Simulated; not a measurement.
# Sn3Yb, r2SCAN +U: a self-consistent calculation at fixed positions

Program: an electronic-structure code (development build), plane waves with its own PAW datasets. The cell is strained, with displaced atoms. It was generated, and needn't be a real material.

## Input

Lengths are in Å, energies in eV and positions fractional. Keys for the starting density, mixing and convergence are left out.

```yaml
crystal:
  lattice:
    - [4.659836, 0.01181, -0.019583]
    - [0.01181, 4.708464, -0.04479]
    - [-0.019583, -0.04479, 4.675784]
  atoms:
    - { symbol: Sn, position: [0.05321, 0.506359, 0.476269] }
    - { symbol: Sn, position: [0.530093, 0.991082, 0.423868] }
    - { symbol: Sn, position: [0.50383, 0.49962, 0.967955] }
    - { symbol: Yb, position: [0.000799, 0.948732, 0.963984] }
kpoints:
  mp_grid: { grid: [4, 4, 4], shift: [0.5, 0.0, 0.0] }
magnetization:
  spin_polarized: false
scf:
  occupations: { method: fermi_dirac }
hamiltonian:
  pseudopotentials: { kind: paw }
  xc: r2scan
  hubbard:
    projectors: all-electron-ortho-atomic
    sites: [{ species: Yb, l: f, u_eff: 5.95 }]
basis:
  ecutwfc: 500
```

## Result

- Free energy: -31922.7815 eV per cell, -7980.6954 eV per atom (its zero depends on the PAW datasets)
- Energy extrapolated to zero smearing: -31922.7687 eV per cell
- Valence electrons: 66
- k-points at the start of the run: 32
- Spin: not polarised

Electrons near each atom are the smooth valence density's integral over a sphere (radii in Å: Sn 1.40, Yb 1.40). The spheres may overlap, only waves up to 11 Å⁻¹ are summed, and the values aren't ionic charges.

| Atom | Electrons |
|---|---|
| Sn 1 | 12.24 |
| Sn 2 | 12.23 |
| Sn 3 | 12.24 |
| Yb 4 | 22.16 |

Eigenvalues of the Hubbard occupation matrices (for one spin):

- Yb 4 4f: 0.99 0.99 0.99 1.00 1.00 1.00 1.00

Long-wave Fourier components of the smooth valence density, as its integral over the cell times exp(-iG·r), in electrons:

| h k l | d, Å | Re | Im |
|---|---|---|---|
| 0 1 0 | 4.708 | 8.15 | 7.41 |
| 0 0 1 | 4.675 | 9.81 | 0.05 |
| 1 0 0 | 4.660 | 8.79 | -1.34 |
| 0 1 -1 | 3.349 | 9.30 | 5.46 |
| 1 1 0 | 3.320 | 8.37 | 9.70 |
| 1 0 -1 | 3.314 | 7.42 | -3.35 |
| 1 -1 0 | 3.304 | 8.25 | -1.15 |
| 1 0 1 | 3.287 | 8.03 | 6.38 |
| 0 1 1 | 3.286 | 7.32 | 3.75 |
| 1 1 -1 | 2.732 | 35.4 | -8.25 |
| 1 -1 1 | 2.708 | 37.2 | 0.35 |
| 1 -1 -1 | 2.688 | 32.4 | -17.8 |
| 1 1 1 | 2.682 | 34.4 | 10.1 |
| 0 2 0 | 2.354 | 30.2 | 8.62 |

This state isn't known to be the ground state.
